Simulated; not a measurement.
# Cd3Au3Dy3, a composed functional: a self-consistent calculation at fixed positions

Program: an electronic-structure code (development build), plane waves with its own PAW datasets. The cell is a known structure type with other elements put in, at an estimated volume. It was generated, and needn't be a real material.

## Input

Lengths are in Å, energies in eV and positions fractional. Keys for the starting density, mixing and convergence are left out.

```yaml
crystal:
  lattice:
    - [3.868824, 6.700998, 0.0]
    - [-3.868824, 6.700998, 0.0]
    - [0.0, 0.0, 4.093218]
  atoms:
    - { symbol: Cd, position: [0.75076, 0.24924, 0.5] }
    - { symbol: Cd, position: [0.24924, 0.0, 0.5] }
    - { symbol: Cd, position: [0.0, 0.75076, 0.5] }
    - { symbol: Au, position: [0.0, 0.0, 0.0] }
    - { symbol: Dy, position: [0.40929, 0.59071, 0.0], spin: 5.0 }
    - { symbol: Dy, position: [0.59071, 0.0, 0.0], spin: 5.0 }
    - { symbol: Dy, position: [0.0, 0.40929, 0.0], spin: 5.0 }
    - { symbol: Au, position: [0.6667, 0.6666, 0.5] }
    - { symbol: Au, position: [0.3333, 0.3334, 0.5] }
kpoints:
  mp_grid: { grid: [3, 3, 5], shift: [0.0, 0.0, 0.5] }
magnetization:
  spin_polarized: true
scf:
  occupations: { method: fermi_dirac, width: 0.0137 }
hamiltonian:
  pseudopotentials: { kind: paw }
  xc: { exchange: rpbe, correlation: lda }
basis:
  ecutwfc: 420
```

## Result

- Free energy: -96806.2060 eV per cell, -10756.2451 eV per atom (its zero depends on the PAW datasets)
- Energy extrapolated to zero smearing: -96806.1987 eV per cell
- Valence electrons: 177
- k-points at the start of the run: 23 (the crystal's symmetry wasn't imposed)
- Spin: collinear
- Total spin moment of the cell: about 13.9 μB

Electrons near each atom are the smooth valence density's integral over a sphere (radii in Å: Cd 1.40, Au 1.40, Dy 1.40). The spheres may overlap, only waves up to 11 Å⁻¹ are summed, and the values aren't ionic charges. The spin moments are the program's own, from other spheres that don't overlap.

| Atom | Electrons | Spin moment, μB |
|---|---|---|
| Cd 1 | 18.85 | 0.00 |
| Cd 2 | 18.85 | 0.00 |
| Cd 3 | 18.85 | 0.00 |
| Au 4 | 18.00 | 0.01 |
| Dy 5 | 17.81 | 4.49 |
| Dy 6 | 17.81 | 4.49 |
| Dy 7 | 17.81 | 4.49 |
| Au 8 | 17.97 | 0.01 |
| Au 9 | 17.97 | 0.01 |

Long-wave Fourier components of the smooth valence density, as its integral over the cell times exp(-iG·r), in electrons:

| h k l | d, Å | Re | Im |
|---|---|---|---|
| 1 0 0 | 6.701 | 6.27 | 0.00 |
| 0 1 0 | 6.701 | 6.25 | 0.00 |
| 1 1 0 | 6.701 | 6.27 | 0.00 |
| 0 0 1 | 4.093 | -17.0 | 0.00 |
| 1 -1 0 | 3.869 | 8.32 | -1.76 |
| 1 2 0 | 3.869 | 8.32 | -1.76 |
| 2 1 0 | 3.869 | 8.32 | 1.76 |
| 0 1 1 | 3.493 | 2.11 | 0.00 |
| 0 1 -1 | 3.493 | 2.11 | 0.00 |
| 1 0 1 | 3.493 | 2.09 | 0.00 |
| 1 0 -1 | 3.493 | 2.09 | 0.00 |
| 1 1 1 | 3.493 | 2.09 | 0.00 |
| 1 1 -1 | 3.493 | 2.09 | 0.00 |
| 2 0 0 | 3.350 | 10.5 | 0.00 |

This state isn't known to be the ground state. An open f shell has many self-consistent states, and a run often ends in a higher one.
